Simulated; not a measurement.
# Bi4S4Br4, a composed functional: a self-consistent calculation at fixed positions

Program: an electronic-structure code (development build), plane waves with its own PAW datasets. The cell is a crystal's, with a point defect. It was generated, and needn't be a real material.

## Input

Lengths are in Å, energies in eV and positions fractional. Keys for the starting density, mixing and convergence are left out.

```yaml
crystal:
  lattice:
    - [8.032507, 0.108559, -0.029898]
    - [0.131299, 9.706628, -0.09128]
    - [-0.014949, -0.037735, 3.933289]
  atoms:
    - { symbol: Bi, position: [0.137772, 0.135017, 0.247359] }
    - { symbol: Bi, position: [0.861984, 0.868908, 0.749503] }
    - { symbol: Bi, position: [0.642208, 0.365137, 0.250872] }
    - { symbol: S, position: [0.355736, 0.635678, 0.752708] }
    - { symbol: S, position: [0.794708, 0.038331, 0.23864] }
    - { symbol: S, position: [0.199087, 0.963543, 0.751247] }
    - { symbol: S, position: [0.295006, 0.457893, 0.25597] }
    - { symbol: Bi, position: [0.70137, 0.539573, 0.751516] }
    - { symbol: Br, position: [0.480629, 0.812403, 0.251392] }
    - { symbol: Br, position: [0.524181, 0.177857, 0.762046] }
    - { symbol: Br, position: [0.97896, 0.68139, 0.234788] }
    - { symbol: Br, position: [0.018149, 0.317159, 0.769697] }
kpoints:
  mp_grid: { grid: [3, 2, 5], shift: [0.0, 0.5, 0.5] }
magnetization:
  spin_polarized: false
scf:
  occupations: { method: fermi_dirac }
  lower_state_search: "off"
hamiltonian:
  pseudopotentials: { kind: paw }
  xc: { exchange: r2scan, correlation: pbesol }
basis:
  ecutwfc: 500
```

## Result

- Free energy: -64533.2627 eV per cell, -5377.7719 eV per atom (its zero depends on the PAW datasets)
- Energy extrapolated to zero smearing: -64533.2028 eV per cell
- Valence electrons: 112
- k-points at the start of the run: 15
- Spin: not polarised

Electrons near each atom are the smooth valence density's integral over a sphere (radii in Å: Bi 1.40, S 1.32, Br 1.40). The spheres may overlap, only waves up to 11 Å⁻¹ are summed, and the values aren't ionic charges.

| Atom | Electrons |
|---|---|
| Bi 1 | 12.65 |
| Bi 2 | 12.67 |
| Bi 3 | 12.96 |
| S 4 | 4.90 |
| S 5 | 5.34 |
| S 6 | 5.32 |
| S 7 | 4.99 |
| Bi 8 | 12.99 |
| Br 9 | 6.00 |
| Br 10 | 6.16 |
| Br 11 | 6.18 |
| Br 12 | 6.18 |

Long-wave Fourier components of the smooth valence density, as its integral over the cell times exp(-iG·r), in electrons:

| h k l | d, Å | Re | Im |
|---|---|---|---|
| 0 1 0 | 9.703 | -2.26 | -4.40 |
| 1 0 0 | 8.030 | 3.23 | 14.3 |
| 1 1 0 | 6.270 | 10.8 | -7.89 |
| 1 -1 0 | 6.106 | 22.0 | -13.4 |
| 0 2 0 | 4.851 | 4.08 | 3.16 |
| 1 2 0 | 4.203 | -16.6 | 2.36 |
| 1 -2 0 | 4.104 | 12.7 | 7.94 |
| 2 0 0 | 4.015 | -7.46 | -10.6 |
| 0 0 1 | 3.933 | 1.59 | -0.02 |
| 2 1 0 | 3.746 | -19.8 | 7.34 |
| 2 -1 0 | 3.675 | 28.6 | 7.50 |
| 0 1 -1 | 3.669 | 14.3 | 0.91 |
| 0 1 1 | 3.621 | -13.9 | -1.79 |
| 1 0 -1 | 3.542 | 10.5 | -1.77 |

This state isn't known to be the ground state.
